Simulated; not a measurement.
# Sr2H2Br2, a composed functional: a self-consistent calculation at fixed positions

Program: an electronic-structure code (development build), plane waves with its own PAW datasets. The cell matches entry 9009182 of the Crystallography Open Database, at 0.996 times its volume per atom.

## Input

Lengths are in Å, energies in eV and positions fractional. Keys for the starting density, mixing and convergence are left out.

```yaml
crystal:
  lattice:
    - [4.247929, 0.0, 0.0]
    - [0.0, 4.247929, 0.0]
    - [0.0, 0.0, 7.279596]
  atoms:
    - { symbol: Sr, position: [0.0, 0.5, 0.155] }
    - { symbol: Sr, position: [0.5, 0.0, 0.845] }
    - { symbol: H, position: [0.0, 0.0, 0.0] }
    - { symbol: H, position: [0.5, 0.5, 0.0] }
    - { symbol: Br, position: [0.0, 0.5, 0.68] }
    - { symbol: Br, position: [0.5, 0.0, 0.32] }
kpoints:
  mp_grid: { grid: [3, 3, 2], shift: [0, 0, 0] }
magnetization:
  spin_polarized: false
scf:
  occupations: { method: fermi_dirac }
hamiltonian:
  pseudopotentials: { kind: paw }
  xc: { exchange: pbe, correlation: pbe, exx: { coeff: 0.134 } }
basis:
  ecutwfc: 420
```

## Result

The hybrid ran on the mesh above. Its free energy and density were then corrected to a 4×4×3 mesh, by adding the change that a PBE run showed between the two meshes.

- Free energy: -12699.4725 eV per cell, -2116.5788 eV per atom (its zero depends on the PAW datasets)
- Valence electrons: 36
- k-points at the start of the run: 6
- Spin: not polarised

Electrons near each atom are the smooth valence density's integral over a sphere (radii in Å: Sr 1.40, H 0.66, Br 1.40). The spheres may overlap, only waves up to 11 Å⁻¹ are summed, and the values aren't ionic charges.

| Atom | Electrons |
|---|---|
| Sr 1 | 8.02 |
| Sr 2 | 8.02 |
| H 3 | 0.69 |
| H 4 | 0.69 |
| Br 5 | 6.12 |
| Br 6 | 6.12 |

Long-wave Fourier components of the smooth valence density, as its integral over the cell times exp(-iG·r), in electrons:

| h k l | d, Å | Re | Im |
|---|---|---|---|
| 0 0 1 | 7.280 | 6.31 | 0.00 |
| 0 1 1 | 3.669 | 0.00 | 2.22 |
| 0 1 -1 | 3.669 | 0.00 | -2.22 |
| 1 0 1 | 3.669 | 0.00 | -2.22 |
| 1 0 -1 | 3.669 | 0.00 | 2.22 |
| 0 0 2 | 3.640 | -7.22 | 0.00 |
| 1 1 0 | 3.004 | -13.3 | 0.00 |
| 1 -1 0 | 3.004 | -13.3 | 0.00 |
| 1 1 1 | 2.777 | -1.10 | 0.00 |
| 1 1 -1 | 2.777 | -1.10 | 0.00 |
| 1 -1 1 | 2.777 | -1.10 | 0.00 |
| 1 -1 -1 | 2.777 | -1.10 | 0.00 |
| 0 1 2 | 2.764 | 0.00 | 11.6 |
| 0 1 -2 | 2.764 | 0.00 | -11.6 |

This state isn't known to be the ground state.
